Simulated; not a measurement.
# Rb2O4H6, r2SCAN: a self-consistent calculation at fixed positions

Program: an electronic-structure code (development build), plane waves with its own PAW datasets. The cell is a known structure type with other elements put in, then strained and with its atoms displaced. It was generated, and needn't be a real material.

## Input

Lengths are in Å, energies in eV and positions fractional. Keys for the starting density, mixing and convergence are left out.

```yaml
crystal:
  lattice:
    - [-0.031357, 4.271445, -0.14738]
    - [4.382916, -0.031357, -0.056771]
    - [2.275985, 2.380182, -7.720104]
  atoms:
    - { symbol: Rb, position: [0.877542, 0.124929, 0.752092] }
    - { symbol: Rb, position: [0.121701, 0.874139, 0.253349] }
    - { symbol: O, position: [0.709813, 0.462545, 0.086011] }
    - { symbol: O, position: [0.452351, 0.707127, 0.589687] }
    - { symbol: O, position: [0.295068, 0.54762, 0.911971] }
    - { symbol: O, position: [0.541998, 0.292202, 0.412562] }
    - { symbol: H, position: [0.628221, 0.377517, 0.247382] }
    - { symbol: H, position: [0.379857, 0.624578, 0.748111] }
    - { symbol: H, position: [0.496113, 0.500386, 0.001228] }
    - { symbol: H, position: [0.499761, 0.00223, 0.499243] }
    - { symbol: H, position: [0.998195, 0.500384, 0.99974] }
    - { symbol: H, position: [0.501457, 0.498588, 0.500717] }
kpoints:
  mp_grid: { grid: [5, 4, 3], shift: [0.5, 0.5, 0.0] }
magnetization:
  spin_polarized: false
scf:
  occupations: { method: fermi_dirac }
  lower_state_search: "off"
hamiltonian:
  pseudopotentials: { kind: paw }
  xc: r2scan
basis:
  ecutwfc: 500
```

## Result

- Free energy: -8929.2845 eV per cell, -744.1070 eV per atom (its zero depends on the PAW datasets)
- Energy extrapolated to zero smearing: -8929.2845 eV per cell
- Valence electrons: 48
- k-points at the start of the run: 30
- Spin: not polarised

Electrons near each atom are the smooth valence density's integral over a sphere (radii in Å: Rb 1.40, O 0.95, H 0.66). The spheres may overlap, only waves up to 11 Å⁻¹ are summed, and the values aren't ionic charges.

| Atom | Electrons |
|---|---|
| Rb 1 | 7.45 |
| Rb 2 | 7.45 |
| O 3 | 5.83 |
| O 4 | 5.80 |
| O 5 | 5.81 |
| O 6 | 5.79 |
| H 7 | 0.76 |
| H 8 | 0.79 |
| H 9 | 0.67 |
| H 10 | 0.72 |
| H 11 | 0.82 |
| H 12 | 0.66 |

Long-wave Fourier components of the smooth valence density, as its integral over the cell times exp(-iG·r), in electrons:

| h k l | d, Å | Re | Im |
|---|---|---|---|
| 0 0 1 | 7.603 | 0.01 | 0.14 |
| 0 1 1 | 4.240 | -7.43 | 0.17 |
| 1 0 1 | 4.181 | 7.42 | 0.18 |
| 0 1 0 | 4.180 | -7.27 | 0.34 |
| 1 0 0 | 4.034 | -7.06 | -0.11 |
| 0 0 2 | 3.801 | -0.03 | 0.32 |
| 1 0 2 | 3.379 | -6.49 | 0.17 |
| 0 1 2 | 3.360 | -6.33 | 0.28 |
| 0 1 -1 | 3.271 | -6.37 | 0.19 |
| 1 0 -1 | 3.157 | 5.79 | 0.44 |
| 1 -1 0 | 3.080 | 0.04 | -0.01 |
| 1 1 1 | 3.032 | 0.11 | 0.01 |
| 1 -1 1 | 2.886 | -18.1 | 0.02 |
| 1 1 2 | 2.884 | -18.4 | 0.37 |

This state isn't known to be the ground state.
